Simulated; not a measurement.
# Tl4Ir2, r2SCAN: a self-consistent calculation at fixed positions

Program: an electronic-structure code (development build), plane waves with its own PAW datasets. The cell is a known structure type with other elements put in, at an estimated volume. It was generated, and needn't be a real material.

## Input

Lengths are in Å, energies in eV and positions fractional. Keys for the starting density, mixing and convergence are left out.

```yaml
crystal:
  lattice:
    - [4.44041836, 0.0, 0.0]
    - [-2.22020968, 3.84552022, 0.0]
    - [0.0, 0.0, 10.87663546]
  atoms:
    - { symbol: Tl, position: [0.0, 0.0, 0.38] }
    - { symbol: Tl, position: [0.0, 0.0, 0.62] }
    - { symbol: Tl, position: [0.6667, 0.3333, 0.023] }
    - { symbol: Tl, position: [0.3333, 0.6667, 0.977] }
    - { symbol: Ir, position: [0.6667, 0.3333, 0.306] }
    - { symbol: Ir, position: [0.3333, 0.6667, 0.694] }
kpoints:
  mp_grid: { grid: [5, 5, 2], shift: [0.0, 0.0, 0.5] }
magnetization:
  spin_polarized: false
scf:
  occupations: { method: fermi_dirac }
  lower_state_search: "off"
hamiltonian:
  pseudopotentials: { kind: paw }
  xc: r2scan
basis:
  ecutwfc: 500
```

## Result

- Free energy: -69723.8801 eV per cell, -11620.6467 eV per atom (its zero depends on the PAW datasets)
- Energy extrapolated to zero smearing: -69723.8045 eV per cell
- Valence electrons: 86
- k-points at the start of the run: 15
- Spin: not polarised

Electrons near each atom are the smooth valence density's integral over a sphere (radii in Å: Tl 1.40, Ir 1.40). The spheres may overlap, only waves up to 11 Å⁻¹ are summed, and the values aren't ionic charges.

| Atom | Electrons |
|---|---|
| Tl 1 | 11.46 |
| Tl 2 | 11.46 |
| Tl 3 | 11.50 |
| Tl 4 | 11.50 |
| Ir 5 | 15.77 |
| Ir 6 | 15.77 |

Long-wave Fourier components of the smooth valence density, as its integral over the cell times exp(-iG·r), in electrons:

| h k l | d, Å | Re | Im |
|---|---|---|---|
| 0 0 1 | 10.877 | -4.86 | 0.00 |
| 0 0 2 | 5.438 | -0.59 | 0.00 |
| 0 1 0 | 3.845 | -3.60 | 0.00 |
| 1 0 0 | 3.845 | -3.60 | 0.00 |
| 1 -1 0 | 3.845 | -3.62 | 0.00 |
| 0 1 1 | 3.626 | -37.1 | 0.00 |
| 0 1 -1 | 3.626 | 5.04 | 0.00 |
| 1 0 1 | 3.626 | 5.04 | 0.00 |
| 1 0 -1 | 3.626 | -37.1 | 0.00 |
| 1 -1 1 | 3.626 | -37.1 | 0.00 |
| 1 -1 -1 | 3.626 | 5.03 | 0.00 |
| 0 0 3 | 3.626 | 45.8 | 0.00 |
| 0 1 2 | 3.140 | 10.0 | 0.00 |
| 0 1 -2 | 3.140 | -6.22 | 0.00 |

This state isn't known to be the ground state.
